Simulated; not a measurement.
# O4Cu2Sr2, r2SCAN +U: a self-consistent calculation at fixed positions

Program: an electronic-structure code (development build), plane waves with its own PAW datasets. The cell matches entry 1525982 of the Crystallography Open Database, at 1.019 times its volume per atom.

## Input

Lengths are in Å, energies in eV and positions fractional. Keys for the starting density, mixing and convergence are left out.

```yaml
crystal:
  lattice:
    - [1.79717604, 8.21055875, 0.0]
    - [1.79717604, -8.21055875, 0.0]
    - [0.0, 0.0, -3.90830445]
  atoms:
    - { symbol: O, position: [0.942, 0.058, 0.75], spin: 0.0 }
    - { symbol: O, position: [0.058, 0.942, 0.25], spin: 0.0 }
    - { symbol: O, position: [0.181, 0.819, 0.75], spin: 0.0 }
    - { symbol: O, position: [0.819, 0.181, 0.25], spin: 0.0 }
    - { symbol: Cu, position: [0.062, 0.938, 0.75], spin: 1.0 }
    - { symbol: Cu, position: [0.938, 0.062, 0.25], spin: 1.0 }
    - { symbol: Sr, position: [0.32, 0.68, 0.75], spin: 0.0 }
    - { symbol: Sr, position: [0.68, 0.32, 0.25], spin: 0.0 }
kpoints:
  mp_grid: { grid: [5, 5, 5], shift: [0.0, 0.0, 0.0] }
magnetization:
  spin_polarized: true
scf:
  occupations: { method: gaussian, width: 0.2295 }
hamiltonian:
  pseudopotentials: { kind: paw }
  xc: r2scan
  hubbard:
    projectors: all-electron-ortho-atomic
    sites: [{ species: Cu, l: d, u_eff: 6.0 }]
basis:
  ecutwfc: 500
```

## Result

- Free energy: -22649.4237 eV per cell, -2831.1780 eV per atom (its zero depends on the PAW datasets)
- Energy extrapolated to zero smearing: -22649.4237 eV per cell
- Valence electrons: 82
- k-points at the start of the run: 27
- Spin: collinear
- Total spin moment of the cell: about 2.0 μB

Electrons near each atom are the smooth valence density's integral over a sphere (radii in Å: O 0.95, Cu 1.40, Sr 1.40). The spheres may overlap, only waves up to 11 Å⁻¹ are summed, and the values aren't ionic charges. The spin moments are the program's own, from other spheres that don't overlap.

| Atom | Electrons | Spin moment, μB |
|---|---|---|
| O 1 | 5.71 | 0.20 |
| O 2 | 5.71 | 0.20 |
| O 3 | 5.71 | 0.08 |
| O 4 | 5.71 | 0.08 |
| Cu 5 | 18.97 | 0.71 |
| Cu 6 | 18.97 | 0.71 |
| Sr 7 | 8.15 | 0.00 |
| Sr 8 | 8.15 | 0.00 |

Long-wave Fourier components of the smooth valence density, as its integral over the cell times exp(-iG·r), in electrons:

| h k l | d, Å | Re | Im |
|---|---|---|---|
| 1 -1 0 | 8.211 | 15.8 | 0.00 |
| 2 -2 0 | 4.105 | -2.49 | 0.00 |
| 1 -1 1 | 3.529 | 14.0 | 0.00 |
| 1 -1 -1 | 3.529 | -14.0 | 0.00 |
| 0 1 0 | 3.511 | 37.1 | 0.00 |
| 1 0 0 | 3.511 | 37.1 | 0.00 |
| 1 -2 0 | 3.005 | 15.6 | 0.00 |
| 2 -1 0 | 3.005 | 15.6 | 0.00 |
| 2 -2 1 | 2.831 | 19.2 | 0.00 |
| 2 -2 -1 | 2.831 | -19.2 | 0.00 |
| 3 -3 0 | 2.737 | -9.40 | 0.00 |
| 0 1 1 | 2.612 | -22.0 | 0.00 |
| 0 1 -1 | 2.612 | 22.0 | 0.00 |
| 1 0 1 | 2.612 | 22.0 | 0.00 |

This state isn't known to be the ground state.
